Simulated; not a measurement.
# F6CdHCe3Sn, PBE: a self-consistent calculation at fixed positions

Program: an electronic-structure code (development build), plane waves with its own PAW datasets. The cell is a stack of two films. It was generated, and needn't be a real material.

## Input

Lengths are in Å, energies in eV and positions fractional. Keys for the starting density, mixing and convergence are left out.

```yaml
crystal:
  lattice:
    - [4.817889, -0.074365, -0.022451]
    - [0.108251, -7.318986, 0.056268]
    - [-0.031039, -0.053441, 6.713174]
  atoms:
    - { symbol: F, position: [0.213144, 0.983751, 0.050918] }
    - { symbol: F, position: [0.157321, 0.201317, 0.363245] }
    - { symbol: F, position: [0.678216, 0.110569, 0.23148] }
    - { symbol: F, position: [0.484619, 0.474001, 0.065526] }
    - { symbol: F, position: [0.037657, 0.607206, 0.163034] }
    - { symbol: F, position: [0.521274, 0.730663, 0.337038] }
    - { symbol: Cd, position: [0.33789, 0.232212, 0.079972] }
    - { symbol: H, position: [0.308745, 0.722603, 0.042099] }
    - { symbol: Ce, position: [0.07263, 0.581695, 0.571191] }
    - { symbol: Ce, position: [0.011572, 0.090804, 0.555411] }
    - { symbol: Ce, position: [0.564851, 0.842745, 0.761839] }
    - { symbol: Sn, position: [0.482966, 0.343846, 0.818136] }
kpoints:
  mp_grid: { grid: [4, 3, 3], shift: [0.0, 0.5, 0.0] }
magnetization:
  spin_polarized: false
scf:
  occupations: { method: fermi_dirac }
  lower_state_search: "off"
hamiltonian:
  pseudopotentials: { kind: paw }
  xc: pbe
basis:
  ecutwfc: 420
```

## Result

- Free energy: -38863.2266 eV per cell, -3238.6022 eV per atom (its zero depends on the PAW datasets)
- Energy extrapolated to zero smearing: -38862.8578 eV per cell
- Valence electrons: 113
- k-points at the start of the run: 19
- Spin: not polarised

Electrons near each atom are the smooth valence density's integral over a sphere (radii in Å: F 0.96, Cd 1.40, H 0.66, Ce 1.40, Sn 1.40). The spheres may overlap, only waves up to 11 Å⁻¹ are summed, and the values aren't ionic charges.

| Atom | Electrons |
|---|---|
| F 1 | 6.70 |
| F 2 | 7.04 |
| F 3 | 6.69 |
| F 4 | 6.81 |
| F 5 | 6.59 |
| F 6 | 6.57 |
| Cd 7 | 19.75 |
| H 8 | 0.45 |
| Ce 9 | 9.29 |
| Ce 10 | 10.36 |
| Ce 11 | 9.37 |
| Sn 12 | 13.07 |

Long-wave Fourier components of the smooth valence density, as its integral over the cell times exp(-iG·r), in electrons:

| h k l | d, Å | Re | Im |
|---|---|---|---|
| 0 1 0 | 7.316 | 1.25 | -20.1 |
| 0 0 1 | 6.712 | 14.0 | -8.77 |
| 0 1 1 | 4.986 | -9.57 | -18.6 |
| 0 1 -1 | 4.907 | 2.58 | -11.2 |
| 1 0 0 | 4.816 | -16.6 | -24.0 |
| 1 1 0 | 4.080 | -11.0 | 9.17 |
| 1 -1 0 | 3.968 | 19.0 | -6.47 |
| 1 0 -1 | 3.931 | -16.3 | -9.14 |
| 1 0 1 | 3.895 | -30.8 | -16.8 |
| 0 2 0 | 3.658 | -12.5 | -13.4 |
| 1 1 1 | 3.487 | -5.51 | 19.9 |
| 1 1 -1 | 3.485 | -1.14 | 5.44 |
| 1 -1 -1 | 3.441 | 10.2 | -23.3 |
| 1 -1 1 | 3.391 | 10.4 | -22.7 |

This state isn't known to be the ground state.
